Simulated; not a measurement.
# Cu2Al2O4, r2SCAN +U: a self-consistent calculation at fixed positions

Program: an electronic-structure code (development build), plane waves with its own PAW datasets. The cell matches entry 1531583 of the Crystallography Open Database, at 0.963 times its volume per atom.

## Input

Lengths are in Å, energies in eV and positions fractional. Keys for the starting density, mixing and convergence are left out.

```yaml
crystal:
  lattice:
    - [2.7836022, 0.0, 0.0]
    - [-1.3918011, 2.41067455, 0.0]
    - [0.0, 0.0, 11.13115025]
  atoms:
    - { symbol: Cu, position: [0.3333, 0.6667, 0.25] }
    - { symbol: Cu, position: [0.6666, 0.3333, 0.75] }
    - { symbol: Al, position: [0.0, 0.0, 0.0] }
    - { symbol: Al, position: [0.0, 0.0, 0.5] }
    - { symbol: O, position: [0.3333, 0.6667, 0.0843] }
    - { symbol: O, position: [0.6666, 0.3333, 0.5843] }
    - { symbol: O, position: [0.3333, 0.6667, 0.4157] }
    - { symbol: O, position: [0.6667, 0.3334, 0.9157] }
kpoints:
  mp_grid: { grid: [7, 7, 2], shift: [0.0, 0.0, 0.0] }
magnetization:
  spin_polarized: true
scf:
  occupations: { method: fermi_dirac }
hamiltonian:
  pseudopotentials: { kind: paw }
  xc: r2scan
  hubbard:
    projectors: all-electron-ortho-atomic
    sites: [{ species: Cu, l: d, u_eff: 4.63 }]
basis:
  ecutwfc: 500
```

## Result

- Free energy: -16624.1827 eV per cell, -2078.0228 eV per atom (its zero depends on the PAW datasets)
- Energy extrapolated to zero smearing: -16624.1827 eV per cell
- Valence electrons: 68
- k-points at the start of the run: 50
- Spin: collinear, with every site's spin moment under 0.01 μB

Electrons near each atom are the smooth valence density's integral over a sphere (radii in Å: Cu 1.40, Al 1.40, O 0.95). The spheres may overlap, only waves up to 11 Å⁻¹ are summed, and the values aren't ionic charges.

| Atom | Electrons |
|---|---|
| Cu 1 | 19.10 |
| Cu 2 | 19.10 |
| Al 3 | 4.55 |
| Al 4 | 4.55 |
| O 5 | 5.96 |
| O 6 | 5.95 |
| O 7 | 5.95 |
| O 8 | 5.96 |

Long-wave Fourier components of the smooth valence density, as its integral over the cell times exp(-iG·r), in electrons:

| h k l | d, Å | Re | Im |
|---|---|---|---|
| 0 0 2 | 5.566 | -20.3 | 0.00 |
| 0 0 4 | 2.783 | 20.0 | 0.00 |
| 0 1 0 | 2.411 | -20.5 | 0.00 |
| 1 0 0 | 2.411 | -20.5 | -0.01 |
| 1 -1 0 | 2.411 | -20.5 | -0.01 |
| 0 1 1 | 2.356 | 28.8 | 0.00 |
| 0 1 -1 | 2.356 | -28.8 | 0.00 |
| 1 0 1 | 2.356 | -28.8 | -0.01 |
| 1 0 -1 | 2.356 | 28.8 | 0.01 |
| 1 -1 1 | 2.356 | 28.8 | 0.01 |
| 1 -1 -1 | 2.356 | -28.8 | -0.01 |
| 0 1 2 | 2.212 | 8.88 | 0.00 |
| 0 1 -2 | 2.212 | 8.88 | 0.00 |
| 1 0 2 | 2.212 | 8.88 | 0.00 |

This state isn't known to be the ground state.
